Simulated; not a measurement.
# F4, HSE06: a self-consistent calculation at fixed positions

Program: an electronic-structure code (development build), plane waves with its own PAW datasets. The cell is a known structure type with other elements put in, at an estimated volume. It was generated, and needn't be a real material.

## Input

Lengths are in Å, energies in eV and positions fractional. Keys for the starting density, mixing and convergence are left out.

```yaml
crystal:
  lattice:
    - [1.264886, 2.190845, 0.0]
    - [-1.264886, 2.190845, 0.0]
    - [0.0, 0.0, 8.192265]
  atoms:
    - { symbol: F, position: [0.0, 0.0, 0.0] }
    - { symbol: F, position: [0.0, 0.0, 0.5] }
    - { symbol: F, position: [0.33333, 0.33334, 0.75] }
    - { symbol: F, position: [0.66666, 0.66667, 0.25] }
kpoints:
  mp_grid: { grid: [5, 5, 1], shift: [0, 0, 0] }
magnetization:
  spin_polarized: false
scf:
  occupations: { method: fermi_dirac, width: 0.0662 }
hamiltonian:
  pseudopotentials: { kind: paw }
  xc: hse06
basis:
  ecutwfc: 420
```

## Result

The hybrid ran on the mesh above. Its free energy and density were then corrected to a 8×8×3 mesh, by adding the change that a PBE run showed between the two meshes.

- Free energy: -3211.9123 eV per cell, -802.9781 eV per atom (its zero depends on the PAW datasets)
- Valence electrons: 28
- k-points at the start of the run: 5
- Spin: not polarised

Electrons near each atom are the smooth valence density's integral over a sphere (radii in Å: F 0.96). The spheres may overlap, only waves up to 11 Å⁻¹ are summed, and the values aren't ionic charges.

| Atom | Electrons |
|---|---|
| F 1 | 6.26 |
| F 2 | 6.26 |
| F 3 | 6.25 |
| F 4 | 6.25 |

Long-wave Fourier components of the smooth valence density, as its integral over the cell times exp(-iG·r), in electrons:

| h k l | d, Å | Re | Im |
|---|---|---|---|
| 0 1 0 | 2.191 | 4.21 | 0.00 |
| 1 0 0 | 2.191 | 4.21 | 0.00 |
| 1 1 0 | 2.191 | 4.21 | 0.00 |
| 0 1 1 | 2.116 | 7.01 | 0.00 |
| 0 1 -1 | 2.116 | -7.01 | 0.00 |
| 1 0 1 | 2.116 | 7.01 | 0.00 |
| 1 0 -1 | 2.116 | -7.01 | 0.00 |
| 1 1 1 | 2.116 | -7.01 | 0.00 |
| 1 1 -1 | 2.116 | 7.01 | 0.00 |
| 0 0 4 | 2.048 | 15.7 | 0.00 |
| 0 1 2 | 1.932 | 11.0 | 0.00 |
| 0 1 -2 | 1.932 | 11.0 | 0.00 |
| 1 0 2 | 1.932 | 11.0 | 0.00 |
| 1 0 -2 | 1.932 | 11.0 | 0.00 |

A later search on this cell and these settings reached a state 184 meV per atom lower, so the state above isn't the ground state.
